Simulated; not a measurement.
# Cl8Pd2Pt4, PBEsol: a self-consistent calculation at fixed positions

Program: an electronic-structure code (development build), plane waves with its own PAW datasets. The cell is a known structure type with other elements put in, then strained and with its atoms displaced. It was generated, and needn't be a real material.

## Input

Lengths are in Å, energies in eV and positions fractional. Keys for the starting density, mixing and convergence are left out.

```yaml
crystal:
  lattice:
    - [4.935301, 3.931938, 0.021512]
    - [4.932032, -3.927842, -0.016657]
    - [-0.003887, -0.038297, -7.684495]
  atoms:
    - { symbol: Cl, position: [0.749309, 0.774919, 0.038206] }
    - { symbol: Cl, position: [0.780128, 0.67602, 0.525062] }
    - { symbol: Cl, position: [0.242441, 0.228247, 0.012489] }
    - { symbol: Cl, position: [0.301236, 0.248707, 0.49121] }
    - { symbol: Pd, position: [0.012441, 0.039565, 0.004973] }
    - { symbol: Pd, position: [0.50305, 0.480652, 0.522148] }
    - { symbol: Pt, position: [0.998403, 0.518244, 0.747906] }
    - { symbol: Pt, position: [0.537472, 0.931914, 0.24506] }
    - { symbol: Pt, position: [0.999558, 0.501491, 0.222136] }
    - { symbol: Pt, position: [0.474958, 0.012238, 0.748432] }
    - { symbol: Cl, position: [0.780695, 0.194899, 0.768433] }
    - { symbol: Cl, position: [0.673713, 0.329098, 0.304276] }
    - { symbol: Cl, position: [0.188324, 0.810156, 0.218115] }
    - { symbol: Cl, position: [0.32105, 0.719719, 0.693494] }
kpoints:
  mp_grid: { grid: [3, 3, 3], shift: [0.5, 0.0, 0.5] }
magnetization:
  spin_polarized: false
scf:
  occupations: { method: gaussian, width: 0.1421 }
  lower_state_search: "off"
hamiltonian:
  pseudopotentials: { kind: paw }
  xc: pbesol
basis:
  ecutwfc: 420
```

## Result

- Free energy: -71830.4279 eV per cell, -5130.7449 eV per atom (its zero depends on the PAW datasets)
- Energy extrapolated to zero smearing: -71830.3731 eV per cell
- Valence electrons: 164
- k-points at the start of the run: 14
- Spin: not polarised

Electrons near each atom are the smooth valence density's integral over a sphere (radii in Å: Cl 1.28, Pd 1.40, Pt 1.40). The spheres may overlap, only waves up to 11 Å⁻¹ are summed, and the values aren't ionic charges.

| Atom | Electrons |
|---|---|
| Cl 1 | 6.34 |
| Cl 2 | 6.29 |
| Cl 3 | 6.38 |
| Cl 4 | 6.29 |
| Pd 5 | 17.54 |
| Pd 6 | 17.92 |
| Pt 7 | 16.76 |
| Pt 8 | 16.88 |
| Pt 9 | 16.73 |
| Pt 10 | 16.83 |
| Cl 11 | 6.22 |
| Cl 12 | 6.35 |
| Cl 13 | 6.27 |
| Cl 14 | 6.44 |

Long-wave Fourier components of the smooth valence density, as its integral over the cell times exp(-iG·r), in electrons:

| h k l | d, Å | Re | Im |
|---|---|---|---|
| 0 0 1 | 7.684 | 0.74 | 0.77 |
| 1 0 0 | 6.150 | -1.80 | 0.94 |
| 0 1 0 | 6.145 | -2.35 | 1.28 |
| 1 1 0 | 4.934 | -28.6 | -6.24 |
| 1 0 -1 | 4.821 | 30.5 | 1.17 |
| 0 1 1 | 4.816 | 38.6 | -1.70 |
| 0 1 -1 | 4.783 | 26.5 | -0.39 |
| 1 0 1 | 4.782 | 38.7 | -4.91 |
| 1 1 -1 | 4.154 | -2.50 | -7.88 |
| 1 1 1 | 4.150 | -7.30 | -3.91 |
| 1 -1 0 | 3.930 | -19.0 | -2.15 |
| 0 0 2 | 3.842 | -23.1 | -15.0 |
| 1 -1 -1 | 3.513 | -2.46 | 11.7 |
| 1 -1 1 | 3.485 | 1.91 | 4.62 |

This state isn't known to be the ground state.
